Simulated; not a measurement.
# Cu2Bi4S8GaK, a composed functional +U: a self-consistent calculation at fixed positions

Program: an electronic-structure code (development build), plane waves with its own PAW datasets. The cell is a crystal's, with a point defect. It was generated, and needn't be a real material.

## Input

Lengths are in Å, energies in eV and positions fractional. Keys for the starting density, mixing and convergence are left out.

```yaml
crystal:
  lattice:
    - [3.964155, -0.011991, -0.121808]
    - [2.002577, -6.632169, -0.089511]
    - [0.431271, -0.059246, -14.088843]
  atoms:
    - { symbol: Cu, position: [0.184569, 0.692779, 0.512657] }
    - { symbol: Cu, position: [0.830969, 0.306155, 0.012042] }
    - { symbol: Bi, position: [0.39205, 0.240607, 0.825799] }
    - { symbol: Bi, position: [0.590925, 0.763349, 0.330941] }
    - { symbol: S, position: [0.256447, 0.491008, 0.373331] }
    - { symbol: S, position: [0.759356, 0.506064, 0.870825] }
    - { symbol: S, position: [0.256505, 0.478165, 0.634256] }
    - { symbol: S, position: [0.802332, 0.492415, 0.140425] }
    - { symbol: Bi, position: [0.632633, 0.702848, 0.715899] }
    - { symbol: Bi, position: [0.353892, 0.336192, 0.210993] }
    - { symbol: S, position: [0.035813, 0.986634, 0.776549] }
    - { symbol: S, position: [0.975982, 0.037403, 0.280633] }
    - { symbol: Ga, position: [0.172622, 0.761791, 0.997459] }
    - { symbol: K, position: [0.900235, 0.230088, 0.500007] }
    - { symbol: S, position: [0.387195, 0.179255, 0.000212] }
    - { symbol: S, position: [0.646855, 0.892518, 0.491345] }
kpoints:
  mp_grid: { grid: [5, 3, 2], shift: [0.0, 0.5, 0.5] }
magnetization:
  spin_polarized: false
scf:
  occupations: { method: fermi_dirac, width: 0.0119 }
  lower_state_search: "off"
hamiltonian:
  pseudopotentials: { kind: paw }
  xc: { exchange: r2scan, correlation: pbe }
  hubbard:
    projectors: all-electron-ortho-atomic
    sites: [{ species: Cu, l: d, u_eff: 5.81 }]
basis:
  ecutwfc: 500
```

## Result

- Free energy: -75481.7792 eV per cell, -4717.6112 eV per atom (its zero depends on the PAW datasets)
- Energy extrapolated to zero smearing: -75481.7792 eV per cell
- Valence electrons: 168
- k-points at the start of the run: 15
- Spin: not polarised

Electrons near each atom are the smooth valence density's integral over a sphere (radii in Å: Cu 1.40, Bi 1.40, S 1.32, Ga 1.40, K 1.40). The spheres may overlap, only waves up to 11 Å⁻¹ are summed, and the values aren't ionic charges.

| Atom | Electrons |
|---|---|
| Cu 1 | 18.81 |
| Cu 2 | 19.13 |
| Bi 3 | 12.74 |
| Bi 4 | 12.70 |
| S 5 | 5.51 |
| S 6 | 5.48 |
| S 7 | 5.41 |
| S 8 | 5.62 |
| Bi 9 | 12.65 |
| Bi 10 | 12.84 |
| S 11 | 5.39 |
| S 12 | 5.33 |
| Ga 13 | 11.41 |
| K 14 | 7.89 |
| S 15 | 5.62 |
| S 16 | 5.49 |

Eigenvalues of the Hubbard occupation matrices (for one spin):

- Cu 1 3d: 0.98 0.98 0.99 0.99 0.99
- Cu 2 3d: 0.97 0.98 0.98 0.99 0.99

Long-wave Fourier components of the smooth valence density, as its integral over the cell times exp(-iG·r), in electrons:

| h k l | d, Å | Re | Im |
|---|---|---|---|
| 0 0 1 | 14.069 | 3.62 | 0.16 |
| 0 0 2 | 7.034 | 16.4 | 9.24 |
| 0 1 0 | 6.626 | -23.0 | 2.00 |
| 0 1 1 | 6.013 | -6.82 | -35.1 |
| 0 1 -1 | 5.975 | 1.67 | -39.6 |
| 0 1 2 | 4.843 | -5.40 | 13.4 |
| 0 1 -2 | 4.803 | -2.59 | -7.74 |
| 0 0 3 | 4.689 | 3.31 | -1.57 |
| 0 1 3 | 3.843 | 6.81 | 8.03 |
| 0 1 -3 | 3.813 | -4.33 | 12.7 |
| 1 1 0 | 3.799 | 13.0 | 0.51 |
| 1 0 0 | 3.787 | -0.81 | -7.25 |
| 1 1 1 | 3.725 | 5.44 | -14.1 |
| 1 0 1 | 3.709 | 1.77 | 10.6 |

This state isn't known to be the ground state.
